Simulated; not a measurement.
# Pd2H8Rb4, PBE: a self-consistent calculation at fixed positions

Program: an electronic-structure code (development build), plane waves with its own PAW datasets. The cell is disordered. It was generated, and needn't be a real material.

## Input

Lengths are in Å, energies in eV and positions fractional. Keys for the starting density, mixing and convergence are left out.

```yaml
crystal:
  lattice:
    - [6.662863, 1.209765, 0.768897]
    - [0.509071, 6.43337, -0.821179]
    - [-0.298097, -0.294444, 6.962052]
  atoms:
    - { symbol: Pd, position: [0.836881, 0.558794, 0.220211] }
    - { symbol: Pd, position: [0.276195, 0.462504, 0.491327] }
    - { symbol: H, position: [0.657588, 0.895447, 0.353769] }
    - { symbol: H, position: [0.413176, 0.877151, 0.245008] }
    - { symbol: H, position: [0.063513, 0.751324, 0.1929] }
    - { symbol: H, position: [0.94594, 0.726456, 0.46023] }
    - { symbol: H, position: [0.853961, 0.380973, 0.799034] }
    - { symbol: H, position: [0.038295, 0.289102, 0.883187] }
    - { symbol: H, position: [0.144551, 0.987428, 0.08163] }
    - { symbol: H, position: [0.727706, 0.220133, 0.788709] }
    - { symbol: Rb, position: [0.401993, 0.957384, 0.680325] }
    - { symbol: Rb, position: [0.926045, 0.786551, 0.846481] }
    - { symbol: Rb, position: [0.9213, 0.133337, 0.430421] }
    - { symbol: Rb, position: [0.4176, 0.48703, 0.02658] }
kpoints:
  mp_grid: { grid: [3, 3, 3], shift: [0.5, 0.5, 0.0] }
magnetization:
  spin_polarized: false
scf:
  occupations: { method: fermi_dirac }
  lower_state_search: "off"
hamiltonian:
  pseudopotentials: { kind: paw }
  xc: pbe
basis:
  ecutwfc: 420
```

## Result

- Free energy: -27133.1473 eV per cell, -1938.0820 eV per atom (its zero depends on the PAW datasets)
- Energy extrapolated to zero smearing: -27133.0623 eV per cell
- Valence electrons: 80
- k-points at the start of the run: 14
- Spin: not polarised

Electrons near each atom are the smooth valence density's integral over a sphere (radii in Å: Pd 1.40, H 0.66, Rb 1.40). The spheres may overlap, only waves up to 11 Å⁻¹ are summed, and the values aren't ionic charges.

| Atom | Electrons |
|---|---|
| Pd 1 | 16.94 |
| Pd 2 | 17.02 |
| H 3 | 0.51 |
| H 4 | 0.49 |
| H 5 | 0.53 |
| H 6 | 0.52 |
| H 7 | 0.49 |
| H 8 | 0.52 |
| H 9 | 0.53 |
| H 10 | 0.58 |
| Rb 11 | 7.45 |
| Rb 12 | 7.49 |
| Rb 13 | 7.49 |
| Rb 14 | 7.47 |

Long-wave Fourier components of the smooth valence density, as its integral over the cell times exp(-iG·r), in electrons:

| h k l | d, Å | Re | Im |
|---|---|---|---|
| 0 0 1 | 6.831 | -10.9 | -9.63 |
| 1 0 0 | 6.581 | 8.93 | -2.50 |
| 0 1 0 | 6.201 | -23.1 | 5.73 |
| 1 1 0 | 5.220 | -7.35 | 8.02 |
| 0 1 -1 | 5.105 | -0.31 | -9.15 |
| 1 0 1 | 5.020 | 11.7 | 5.19 |
| 1 0 -1 | 4.501 | -11.2 | 21.0 |
| 1 1 -1 | 4.307 | 8.84 | -12.5 |
| 0 1 1 | 4.207 | 2.08 | 25.7 |
| 1 -1 0 | 4.033 | 5.64 | 0.29 |
| 1 1 1 | 4.004 | -6.78 | -3.01 |
| 1 -1 1 | 3.807 | -4.06 | -21.2 |
| 0 0 2 | 3.416 | 2.08 | 0.97 |
| 2 0 0 | 3.290 | -7.69 | 30.3 |

This state isn't known to be the ground state.
